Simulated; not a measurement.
# LiGe2Pt2, HSE06: a self-consistent calculation at fixed positions

Program: an electronic-structure code (development build), plane waves with its own PAW datasets. The cell is a known structure type with other elements put in, at an estimated volume. It was generated, and needn't be a real material.

## Input

Lengths are in Å, energies in eV and positions fractional. Keys for the starting density, mixing and convergence are left out.

```yaml
crystal:
  lattice:
    - [0.0, 3.957239, 0.0]
    - [3.957239, 0.0, 0.0]
    - [1.978619, 1.978619, -4.666909]
  atoms:
    - { symbol: Li, position: [0.0, 0.0, 0.0] }
    - { symbol: Ge, position: [0.375, 0.375, 0.25] }
    - { symbol: Ge, position: [0.625, 0.625, 0.75] }
    - { symbol: Pt, position: [0.75, 0.25, 0.5] }
    - { symbol: Pt, position: [0.25, 0.75, 0.5] }
kpoints:
  mp_grid: { grid: [3, 3, 3], shift: [0, 0, 0] }
magnetization:
  spin_polarized: false
scf:
  occupations: { method: fermi_dirac }
hamiltonian:
  pseudopotentials: { kind: paw }
  xc: hse06
basis:
  ecutwfc: 420
```

## Result

The hybrid ran on the mesh above. Its free energy and density were then corrected to a 5×5×4 mesh, by adding the change that a PBE run showed between the two meshes.

- Free energy: -33847.3775 eV per cell, -6769.4755 eV per atom (its zero depends on the PAW datasets)
- Valence electrons: 67
- k-points at the start of the run: 6
- Spin: not polarised

Electrons near each atom are the smooth valence density's integral over a sphere (radii in Å: Li 1.40, Ge 1.40, Pt 1.40). The spheres may overlap, only waves up to 11 Å⁻¹ are summed, and the values aren't ionic charges.

| Atom | Electrons |
|---|---|
| Li 1 | 2.65 |
| Ge 2 | 14.08 |
| Ge 3 | 14.08 |
| Pt 4 | 17.63 |
| Pt 5 | 17.63 |

Long-wave Fourier components of the smooth valence density, as its integral over the cell times exp(-iG·r), in electrons:

| h k l | d, Å | Re | Im |
|---|---|---|---|
| 0 0 1 | 4.667 | -26.6 | 0.00 |
| 0 1 0 | 3.643 | -13.1 | 0.00 |
| 0 1 1 | 3.643 | -13.1 | 0.00 |
| 1 0 0 | 3.643 | -13.1 | 0.00 |
| 1 0 1 | 3.643 | -13.1 | 0.00 |
| 1 1 1 | 2.798 | -0.05 | 0.00 |
| 1 -1 0 | 2.798 | -0.05 | 0.00 |
| 0 1 2 | 2.446 | 13.6 | 0.00 |
| 0 1 -1 | 2.446 | 13.6 | 0.00 |
| 1 0 2 | 2.446 | 13.6 | 0.00 |
| 1 0 -1 | 2.446 | 13.6 | 0.00 |
| 1 1 0 | 2.400 | 18.6 | 0.00 |
| 1 1 2 | 2.400 | 18.5 | 0.00 |
| 1 -1 1 | 2.400 | 18.6 | 0.00 |

This state isn't known to be the ground state.
